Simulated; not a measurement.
# CdY, r2SCAN: a self-consistent calculation at fixed positions

Program: an electronic-structure code (development build), plane waves with its own PAW datasets. The cell is a known structure type with other elements put in, at an estimated volume, with no exact symmetry. It was generated, and needn't be a real material.

## Input

Lengths are in Å, energies in eV and positions fractional. Keys for the starting density, mixing and convergence are left out.

```yaml
crystal:
  lattice:
    - [3.74494402, 0.02474296, -0.02201322]
    - [0.02474296, 3.7610757, -0.00119565]
    - [-0.02201322, -0.00119565, 3.75337601]
  atoms:
    - { symbol: Cd, position: [0.06633, 0.027193, 3.3e-05] }
    - { symbol: "Y", position: [0.471583, 0.526286, 0.480509] }
kpoints:
  mp_grid: { grid: [5, 5, 5], shift: [0.0, 0.0, 0.5] }
magnetization:
  spin_polarized: false
scf:
  occupations: { method: fermi_dirac }
  lower_state_search: "off"
hamiltonian:
  pseudopotentials: { kind: paw }
  xc: r2scan
basis:
  ecutwfc: 500
```

## Result

- Free energy: -12128.5483 eV per cell, -6064.2741 eV per atom (its zero depends on the PAW datasets)
- Energy extrapolated to zero smearing: -12128.5187 eV per cell
- Valence electrons: 31
- k-points at the start of the run: 63
- Spin: not polarised

Electrons near each atom are the smooth valence density's integral over a sphere (radii in Å: Cd 1.40, Y 1.40). The spheres may overlap, only waves up to 11 Å⁻¹ are summed, and the values aren't ionic charges.

| Atom | Electrons |
|---|---|
| Cd 1 | 18.87 |
| Y 2 | 8.78 |

Long-wave Fourier components of the smooth valence density, as the integral over the cell of the density times exp(-iG·r), in electrons:

| h k l | d, Å | Re | Im |
|---|---|---|---|
| 0 1 0 | 3.761 | 8.76 | -1.55 |
| 0 0 1 | 3.753 | 8.92 | -0.81 |
| 1 0 0 | 3.744 | 7.67 | -7.40 |
| 1 1 0 | 2.671 | 14.7 | -6.79 |
| 1 0 -1 | 2.667 | 15.7 | -4.74 |
| 0 1 -1 | 2.657 | 16.4 | -3.34 |
| 0 1 1 | 2.656 | 16.5 | -2.28 |
| 1 -1 0 | 2.636 | 16.0 | -1.50 |
| 1 0 1 | 2.635 | 15.3 | -3.64 |
| 1 1 -1 | 2.185 | 5.02 | -5.24 |
| 1 1 1 | 2.167 | 4.99 | -6.03 |
| 1 -1 -1 | 2.165 | 6.43 | -3.19 |
| 1 -1 1 | 2.149 | 6.66 | -3.93 |
| 0 2 0 | 1.880 | 10.4 | -3.67 |

This state isn't known to be the ground state.
